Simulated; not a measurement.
# Te4Au2Br2, PBE: a self-consistent calculation at fixed positions

Program: an electronic-structure code (development build), plane waves with its own PAW datasets. The cell is a known structure type with other elements put in, then strained and with its atoms displaced. It was generated, and needn't be a real material.

## Input

Lengths are in Å, energies in eV and positions fractional. Keys for the starting density, mixing and convergence are left out.

```yaml
crystal:
  lattice:
    - [3.87214, -0.000681, -0.082713]
    - [-0.002113, 11.779992, 0.076115]
    - [-0.096682, 0.028688, 4.385215]
  atoms:
    - { symbol: Te, position: [0.472525, 0.082144, 0.198169] }
    - { symbol: Te, position: [0.479201, 0.415182, 0.190158] }
    - { symbol: Te, position: [0.477165, 0.922515, 0.787677] }
    - { symbol: Te, position: [0.488686, 0.58081, 0.81064] }
    - { symbol: Au, position: [0.990819, 0.005321, 0.476097] }
    - { symbol: Au, position: [0.990182, 0.494288, 0.494325] }
    - { symbol: Br, position: [0.970402, 0.244189, 0.731439] }
    - { symbol: Br, position: [0.005143, 0.750878, 0.270804] }
kpoints:
  mp_grid: { grid: [5, 2, 4], shift: [0.0, 0.5, 0.5] }
magnetization:
  spin_polarized: false
scf:
  occupations: { method: fermi_dirac, width: 0.0137 }
  lower_state_search: "off"
hamiltonian:
  pseudopotentials: { kind: paw }
  xc: pbe
basis:
  ecutwfc: 420
```

## Result

- Free energy: -59783.7836 eV per cell, -7472.9729 eV per atom (its zero depends on the PAW datasets)
- Energy extrapolated to zero smearing: -59783.7835 eV per cell
- Valence electrons: 116
- k-points at the start of the run: 20
- Spin: not polarised

Electrons near each atom are the smooth valence density's integral over a sphere (radii in Å: Te 1.40, Au 1.40, Br 1.40). The spheres may overlap, only waves up to 11 Å⁻¹ are summed, and the values aren't ionic charges.

| Atom | Electrons |
|---|---|
| Te 1 | 14.37 |
| Te 2 | 14.30 |
| Te 3 | 14.27 |
| Te 4 | 14.24 |
| Au 5 | 18.33 |
| Au 6 | 18.17 |
| Br 7 | 6.06 |
| Br 8 | 6.04 |

Long-wave Fourier components of the smooth valence density, as the integral over the cell of the density times exp(-iG·r), in electrons:

| h k l | d, Å | Re | Im |
|---|---|---|---|
| 0 1 0 | 11.779 | 0.56 | -1.99 |
| 0 2 0 | 5.890 | 49.9 | -0.35 |
| 0 0 1 | 4.382 | -15.2 | -2.49 |
| 0 1 1 | 4.125 | -14.4 | -0.92 |
| 0 1 -1 | 4.090 | 11.1 | 1.52 |
| 0 3 0 | 3.926 | 0.74 | -3.04 |
| 1 0 0 | 3.869 | -8.29 | -3.49 |
| 1 1 0 | 3.676 | 0.47 | -1.53 |
| 1 -1 0 | 3.676 | -0.27 | -0.73 |
| 0 2 1 | 3.538 | -18.3 | -2.23 |
| 0 2 -1 | 3.494 | -18.2 | 0.54 |
| 1 2 0 | 3.234 | -1.99 | -1.77 |
| 1 -2 0 | 3.234 | -2.54 | -1.63 |
| 1 0 -1 | 2.965 | -34.5 | -0.44 |

This state isn't known to be the ground state.
